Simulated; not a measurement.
# Ba2S2H2, a composed functional: a self-consistent calculation at fixed positions

Program: an electronic-structure code (development build), plane waves with its own PAW datasets. The cell is a known structure type with other elements put in, at an estimated volume. It was generated, and needn't be a real material.

## Input

Lengths are in Å, energies in eV and positions fractional. Keys for the starting density, mixing and convergence are left out.

```yaml
crystal:
  lattice:
    - [-7.244426, 0.0, 0.0]
    - [0.0, -3.30542, 3.244458]
    - [0.0, 3.30542, 3.244458]
  atoms:
    - { symbol: Ba, position: [0.5, 0.50166, 0.50166] }
    - { symbol: Ba, position: [0.0, 0.50166, 0.50166] }
    - { symbol: S, position: [0.25, 0.47534, 0.99876] }
    - { symbol: S, position: [0.75, 0.99876, 0.47534] }
    - { symbol: H, position: [0.75, 0.98349, 0.13309] }
    - { symbol: H, position: [0.25, 0.13309, 0.98349] }
kpoints:
  mp_grid: { grid: [3, 4, 4], shift: [0.0, 0.5, 0.5] }
magnetization:
  spin_polarized: false
scf:
  occupations: { method: fermi_dirac }
  lower_state_search: "off"
hamiltonian:
  pseudopotentials: { kind: paw }
  xc: { exchange: r2scan, correlation: pbe }
basis:
  ecutwfc: 500
```

## Result

- Free energy: -13775.5688 eV per cell, -2295.9281 eV per atom (its zero depends on the PAW datasets)
- Energy extrapolated to zero smearing: -13775.5331 eV per cell
- Valence electrons: 34
- k-points at the start of the run: 12
- Spin: not polarised

Electrons near each atom are the smooth valence density's integral over a sphere (radii in Å: Ba 1.40, S 1.32, H 0.66). The spheres may overlap, only waves up to 11 Å⁻¹ are summed, and the values aren't ionic charges.

| Atom | Electrons |
|---|---|
| Ba 1 | 7.43 |
| Ba 2 | 7.43 |
| S 3 | 5.51 |
| S 4 | 5.51 |
| H 5 | 0.60 |
| H 6 | 0.60 |

Long-wave Fourier components of the smooth valence density, as its integral over the cell times exp(-iG·r), in electrons:

| h k l | d, Å | Re | Im |
|---|---|---|---|
| 0 0 1 | 4.631 | -10.5 | -0.96 |
| 0 1 0 | 4.631 | -10.5 | -0.96 |
| 1 0 1 | 3.902 | 1.21 | -7.94 |
| 1 0 -1 | 3.902 | -1.21 | -7.94 |
| 1 1 0 | 3.902 | -1.21 | 7.94 |
| 1 -1 0 | 3.902 | 1.21 | 7.94 |
| 2 0 0 | 3.622 | 0.67 | 0.00 |
| 0 1 -1 | 3.305 | 2.82 | 0.00 |
| 0 1 1 | 3.244 | 2.95 | -1.95 |
| 1 1 -1 | 3.007 | -1.77 | 0.00 |
| 1 -1 1 | 3.007 | 1.77 | 0.00 |
| 2 0 1 | 2.853 | -7.25 | 0.78 |
| 2 0 -1 | 2.853 | -7.25 | -0.78 |
| 2 1 0 | 2.853 | -7.25 | 0.78 |

This state isn't known to be the ground state.
